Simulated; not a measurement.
# MnS2TeO6, PBE +U: a self-consistent calculation at fixed positions

Program: an electronic-structure code (development build), plane waves with its own PAW datasets. The cell is a known structure type with other elements put in, at an estimated volume. It was generated, and needn't be a real material.

## Input

Lengths are in Å, energies in eV and positions fractional. Keys for the starting density, mixing and convergence are left out.

```yaml
crystal:
  lattice:
    - [2.691163, 1.553741, 4.393207]
    - [-2.691163, 1.553741, 4.393207]
    - [0.0, -3.107491, 4.393207]
  atoms:
    - { symbol: Mn, position: [0.0, 0.0, 0.0] }
    - { symbol: S, position: [0.25004, 0.25004, 0.25004] }
    - { symbol: S, position: [0.74996, 0.74996, 0.74996] }
    - { symbol: Te, position: [0.5, 0.5, 0.5] }
    - { symbol: O, position: [0.7347, 0.7347, 0.2654] }
    - { symbol: O, position: [0.2654, 0.7347, 0.7347] }
    - { symbol: O, position: [0.7347, 0.2654, 0.7347] }
    - { symbol: O, position: [0.7346, 0.2653, 0.2653] }
    - { symbol: O, position: [0.2653, 0.2653, 0.7346] }
    - { symbol: O, position: [0.2653, 0.7346, 0.2653] }
kpoints:
  mp_grid: { grid: [4, 4, 4], shift: [0.0, 0.0, 0.0] }
magnetization:
  spin_polarized: true
scf:
  occupations: { method: fermi_dirac }
hamiltonian:
  pseudopotentials: { kind: paw }
  xc: pbe
  hubbard:
    projectors: all-electron-ortho-atomic
    sites: [{ species: Mn, l: d, u_eff: 5.39 }]
    double_counting: amf
total_charge: 1
basis:
  ecutwfc: 420
```

## Result

- Free energy: -16082.9533 eV per cell, -1608.2953 eV per atom (its zero depends on the PAW datasets)
- Energy extrapolated to zero smearing: -16082.8667 eV per cell
- Valence electrons: 78
- k-points at the start of the run: 36 (the crystal's symmetry wasn't imposed)
- Spin: collinear, with every site's spin moment under 0.01 μB

Electrons near each atom are the smooth valence density's integral over a sphere (radii in Å: Mn 1.40, S 1.32, Te 1.40, O 0.95). The spheres may overlap, only waves up to 11 Å⁻¹ are summed, and the values aren't ionic charges.

| Atom | Electrons |
|---|---|
| Mn 1 | 14.50 |
| S 2 | 4.54 |
| S 3 | 4.54 |
| Te 4 | 16.95 |
| O 5 | 5.74 |
| O 6 | 5.74 |
| O 7 | 5.74 |
| O 8 | 5.74 |
| O 9 | 5.74 |
| O 10 | 5.74 |

Eigenvalues of the Hubbard occupation matrices (spin up; spin down):

- Mn 1 3d: 0.08 0.18 0.23 0.99 0.99; 0.08 0.18 0.23 0.99 0.99

Long-wave Fourier components of the smooth valence density, as its integral over the cell times exp(-iG·r), in electrons:

| h k l | d, Å | Re | Im |
|---|---|---|---|
| 0 0 1 | 4.394 | -2.68 | 0.00 |
| 0 1 0 | 4.394 | -2.68 | 0.00 |
| 1 0 0 | 4.394 | -2.68 | 0.00 |
| 1 1 1 | 4.393 | -2.64 | 0.00 |
| 0 1 1 | 3.805 | 25.7 | 0.00 |
| 1 0 1 | 3.805 | 25.7 | 0.00 |
| 1 1 0 | 3.805 | 25.7 | 0.00 |
| 0 1 -1 | 2.691 | 13.6 | 0.00 |
| 1 0 -1 | 2.691 | 13.6 | 0.00 |
| 1 -1 0 | 2.691 | 13.6 | 0.00 |
| 1 1 2 | 2.691 | 13.6 | 0.00 |
| 1 2 1 | 2.691 | 13.6 | 0.00 |
| 2 1 1 | 2.691 | 13.6 | 0.00 |
| 1 -1 1 | 2.295 | 1.97 | 0.00 |

This state isn't known to be the ground state.
